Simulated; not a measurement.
# GeYbSe2, PBE0: a self-consistent calculation at fixed positions

Program: an electronic-structure code (development build), plane waves with its own PAW datasets. The cell is a known structure type with other elements put in, then strained and with its atoms displaced. It was generated, and needn't be a real material.

## Input

Lengths are in Å, energies in eV and positions fractional. Keys for the starting density, mixing and convergence are left out.

```yaml
crystal:
  lattice:
    - [3.937047, -0.01366, -0.079771]
    - [-1.980353, 3.416843, -0.05999]
    - [-0.138507, -2.484982, 7.315778]
  atoms:
    - { symbol: Ge, position: [0.08842, 0.06241, 0.019218] }
    - { symbol: Yb, position: [0.548228, 0.019154, 0.489613], spin: 1.0 }
    - { symbol: Se, position: [0.219703, 0.488251, 0.678144] }
    - { symbol: Se, position: [0.749672, 0.553168, 0.293819] }
kpoints:
  mp_grid: { grid: [5, 6, 3], shift: [0, 0, 0] }
magnetization:
  spin_polarized: true
scf:
  occupations: { method: fermi_dirac, width: 0.0488 }
hamiltonian:
  pseudopotentials: { kind: paw }
  xc: pbe0
basis:
  ecutwfc: 420
```

## Result

- Free energy: -29030.2683 eV per cell, -7257.5671 eV per atom (its zero depends on the PAW datasets)
- Energy extrapolated to zero smearing: -29030.2683 eV per cell
- Valence electrons: 70
- k-points at the start of the run: 46
- Spin: collinear, with every site's spin moment under 0.01 μB

Electrons near each atom are the smooth valence density's integral over a sphere (radii in Å: Ge 1.40, Yb 1.40, Se 1.40). The spheres may overlap, only waves up to 11 Å⁻¹ are summed, and the values aren't ionic charges.

| Atom | Electrons |
|---|---|
| Ge 1 | 12.21 |
| Yb 2 | 22.49 |
| Se 3 | 15.21 |
| Se 4 | 15.22 |

Long-wave Fourier components of the smooth valence density, as its integral over the cell times exp(-iG·r), in electrons:

| h k l | d, Å | Re | Im |
|---|---|---|---|
| 0 0 1 | 7.235 | -20.0 | -3.83 |
| 0 0 2 | 3.618 | 10.2 | -3.35 |
| 0 1 -1 | 3.395 | -3.94 | -0.23 |
| 1 -1 0 | 3.381 | -4.86 | 2.23 |
| 1 0 0 | 3.321 | -5.98 | 0.21 |
| 1 0 -1 | 3.300 | 2.99 | -10.7 |
| 1 -1 1 | 3.256 | 5.58 | -11.7 |
| 0 1 0 | 3.196 | 4.04 | -2.93 |
| 0 1 -2 | 2.964 | 43.2 | -11.2 |
| 1 -1 -1 | 2.901 | 43.9 | -1.78 |
| 1 0 1 | 2.798 | 40.9 | -5.92 |
| 1 0 -2 | 2.762 | 6.55 | 2.89 |
| 1 -1 2 | 2.679 | 3.52 | 1.91 |
| 0 1 1 | 2.606 | 3.17 | -3.90 |

This state isn't known to be the ground state.
